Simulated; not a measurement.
# InP, PBE: a self-consistent calculation at fixed positions

Program: an electronic-structure code (development build), plane waves with its own PAW datasets. The cell is a known structure type with other elements put in, at an estimated volume. It was generated, and needn't be a real material.

## Input

Lengths are in Å, energies in eV and positions fractional. Keys for the starting density, mixing and convergence are left out.

```yaml
crystal:
  lattice:
    - [0.0, 2.930821, 2.930821]
    - [2.930821, 0.0, 2.930821]
    - [2.930821, 2.930821, 0.0]
  atoms:
    - { symbol: In, position: [0.0, 0.0, 0.0] }
    - { symbol: P, position: [0.25, 0.25, 0.25] }
kpoints:
  mp_grid: { grid: [5, 5, 5], shift: [0.0, 0.0, 0.0] }
magnetization:
  spin_polarized: false
scf:
  occupations: { method: fermi_dirac }
  lower_state_search: "off"
hamiltonian:
  pseudopotentials: { kind: paw }
  xc: pbe
basis:
  ecutwfc: 420
```

## Result

- Free energy: -6353.9481 eV per cell, -3176.9740 eV per atom (its zero depends on the PAW datasets)
- Energy extrapolated to zero smearing: -6353.9477 eV per cell
- Valence electrons: 18
- k-points at the start of the run: 10
- Spin: not polarised

Electrons near each atom are the smooth valence density's integral over a sphere (radii in Å: In 1.40, P 1.39). The spheres may overlap, only waves up to 11 Å⁻¹ are summed, and the values aren't ionic charges.

| Atom | Electrons |
|---|---|
| In 1 | 11.59 |
| P 2 | 4.61 |

Long-wave Fourier components of the smooth valence density, as its integral over the cell times exp(-iG·r), in electrons:

| h k l | d, Å | Re | Im |
|---|---|---|---|
| 0 1 0 | 3.384 | 8.31 | -2.32 |
| 1 0 0 | 3.384 | 8.31 | -2.32 |
| 0 0 1 | 3.384 | 8.31 | -2.32 |
| 1 1 1 | 3.384 | 8.31 | 2.32 |
| 0 1 1 | 2.931 | 5.69 | 0.00 |
| 1 0 1 | 2.931 | 5.69 | 0.00 |
| 1 1 0 | 2.931 | 5.69 | 0.00 |
| 1 -1 0 | 2.072 | 5.40 | 0.00 |
| 0 1 -1 | 2.072 | 5.40 | 0.00 |
| 1 0 -1 | 2.072 | 5.40 | 0.00 |
| 1 2 1 | 2.072 | 5.40 | 0.00 |
| 2 1 1 | 2.072 | 5.40 | 0.00 |
| 1 1 2 | 2.072 | 5.40 | 0.00 |
| 0 1 2 | 1.767 | 3.87 | -0.03 |

This state isn't known to be the ground state.
